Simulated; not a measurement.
# TiCl2, PBE with spin-orbit coupling: a self-consistent calculation at fixed positions

Program: an electronic-structure code (development build), plane waves with its own PAW datasets. The cell matches entry 9009121 of the Crystallography Open Database, at 1.032 times its volume per atom.

## Input

Lengths are in Å, energies in eV and positions fractional. Keys for the starting density, mixing and convergence are left out.

```yaml
crystal:
  lattice:
    - [3.598555, 0.0, 0.0]
    - [-1.799278, 3.116444, 0.0]
    - [0.0, 0.0, 5.936959]
  atoms:
    - { symbol: Ti, position: [0.0, 0.0, 0.0], spin: 1, spin_axis: [0.0, 0.0, 1.0] }
    - { symbol: Cl, position: [0.33333, 0.66667, 0.25] }
    - { symbol: Cl, position: [0.66667, 0.33333, 0.75] }
kpoints:
  mp_grid: { grid: [6, 6, 3], shift: [0.0, 0.0, 0.0] }
magnetization:
  noncollinear: true
  spin_orbit: true
scf:
  occupations: { method: fermi_dirac }
hamiltonian:
  pseudopotentials: { kind: paw_fr }
  xc: pbe
basis:
  ecutwfc: 420
```

## Result

- Free energy: -4662.9530 eV per cell, -1554.3177 eV per atom (its zero depends on the PAW datasets)
- Energy extrapolated to zero smearing: -4662.9136 eV per cell
- Valence electrons: 26
- k-points at the start of the run: 17
- Spin: spinor wavefunctions
- Total spin moment of the cell: about (0.0, 0.0, 2.0) μB

Electrons near each atom are the smooth valence density's integral over a sphere (radii in Å: Ti 1.40, Cl 1.28). The spheres may overlap, only waves up to 11 Å⁻¹ are summed, and the values aren't ionic charges. The spin moments are the program's own, under a smooth weight round each atom that overlaps its neighbours', so an atom can show some of a neighbour's spin and they needn't add up to the total.

| Atom | Electrons | Spin moment (x, y, z), μB |
|---|---|---|
| Ti 1 | 10.78 | 0.00, 0.00, 1.40 |
| Cl 2 | 6.26 | 0.00, 0.00, 0.06 |
| Cl 3 | 6.26 | 0.00, 0.00, 0.06 |

Long-wave Fourier components of the smooth valence density, as its integral over the cell times exp(-iG·r), in electrons:

| h k l | d, Å | Re | Im |
|---|---|---|---|
| 0 0 1 | 5.937 | 10.2 | 0.00 |
| 0 1 0 | 3.116 | 3.84 | 0.00 |
| 1 0 0 | 3.116 | 3.84 | 0.00 |
| 1 -1 0 | 3.116 | 3.84 | 0.00 |
| 0 0 2 | 2.969 | 0.40 | 0.00 |
| 0 1 1 | 2.759 | 12.2 | 0.00 |
| 0 1 -1 | 2.759 | 1.50 | 0.00 |
| 1 0 1 | 2.759 | 1.50 | 0.00 |
| 1 0 -1 | 2.759 | 12.2 | 0.00 |
| 1 -1 1 | 2.759 | 12.2 | 0.00 |
| 1 -1 -1 | 2.759 | 1.50 | 0.00 |
| 0 1 2 | 2.149 | 7.20 | 0.00 |
| 0 1 -2 | 2.149 | 7.05 | 0.00 |
| 1 0 2 | 2.149 | 7.05 | 0.00 |

This state isn't known to be the ground state.
